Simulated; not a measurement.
# Ru4C2O7, r2SCAN: a self-consistent calculation at fixed positions

Program: an electronic-structure code (development build), plane waves with its own PAW datasets. The cell is a known structure type with other elements put in, at an estimated volume. It was generated, and needn't be a real material.

## Input

Lengths are in Å, energies in eV and positions fractional. Keys for the starting density, mixing and convergence are left out.

```yaml
crystal:
  lattice:
    - [2.53703266, 4.39426799, 0.0]
    - [-2.53703266, 4.39426799, 0.0]
    - [0.0, 0.0, 6.60633299]
  atoms:
    - { symbol: Ru, position: [0.33333, 0.33334, 0.5837] }
    - { symbol: Ru, position: [0.66667, 0.66666, 0.4163] }
    - { symbol: Ru, position: [0.33333, 0.33334, 0.0826] }
    - { symbol: Ru, position: [0.66667, 0.66666, 0.9174] }
    - { symbol: C, position: [0.0, 0.0, 0.2677] }
    - { symbol: C, position: [0.0, 0.0, 0.7323] }
    - { symbol: O, position: [0.0, 0.0, 0.5] }
    - { symbol: O, position: [0.1568, 0.6864, 0.7991] }
    - { symbol: O, position: [0.1568, 0.1568, 0.7991] }
    - { symbol: O, position: [0.6864, 0.1568, 0.7991] }
    - { symbol: O, position: [0.8432, 0.3136, 0.2009] }
    - { symbol: O, position: [0.3136, 0.8432, 0.2009] }
    - { symbol: O, position: [0.8432, 0.8432, 0.2009] }
kpoints:
  mp_grid: { grid: [4, 4, 3], shift: [0.0, 0.0, 0.5] }
magnetization:
  spin_polarized: false
scf:
  occupations: { method: fermi_dirac }
  lower_state_search: "off"
hamiltonian:
  pseudopotentials: { kind: paw }
  xc: r2scan
basis:
  ecutwfc: 500
```

## Result

- Free energy: -28023.3319 eV per cell, -2155.6409 eV per atom (its zero depends on the PAW datasets)
- Energy extrapolated to zero smearing: -28023.0066 eV per cell
- Valence electrons: 114
- k-points at the start of the run: 9
- Spin: not polarised

Electrons near each atom are the smooth valence density's integral over a sphere (radii in Å: Ru 1.40, C 1.06, O 0.95). The spheres may overlap, only waves up to 11 Å⁻¹ are summed, and the values aren't ionic charges.

| Atom | Electrons |
|---|---|
| Ru 1 | 14.83 |
| Ru 2 | 14.83 |
| Ru 3 | 14.48 |
| Ru 4 | 14.48 |
| C 5 | 4.73 |
| C 6 | 4.73 |
| O 7 | 5.81 |
| O 8 | 5.77 |
| O 9 | 5.77 |
| O 10 | 5.77 |
| O 11 | 5.77 |
| O 12 | 5.77 |
| O 13 | 5.77 |

Long-wave Fourier components of the smooth valence density, as its integral over the cell times exp(-iG·r), in electrons:

| h k l | d, Å | Re | Im |
|---|---|---|---|
| 0 0 1 | 6.606 | 3.91 | 0.00 |
| 1 1 0 | 4.394 | -6.48 | 0.00 |
| 0 1 0 | 4.394 | -6.48 | 0.00 |
| 1 0 0 | 4.394 | -6.48 | 0.00 |
| 1 1 1 | 3.659 | -10.3 | 0.00 |
| 1 1 -1 | 3.659 | 3.65 | 0.00 |
| 0 1 1 | 3.659 | 3.65 | 0.00 |
| 0 1 -1 | 3.659 | -10.3 | 0.00 |
| 1 0 1 | 3.659 | 3.65 | 0.00 |
| 1 0 -1 | 3.659 | -10.3 | 0.00 |
| 0 0 2 | 3.303 | -1.42 | 0.00 |
| 1 1 2 | 2.640 | 9.70 | 0.00 |
| 1 1 -2 | 2.640 | -34.3 | 0.00 |
| 0 1 2 | 2.640 | -34.3 | 0.00 |

This state isn't known to be the ground state.
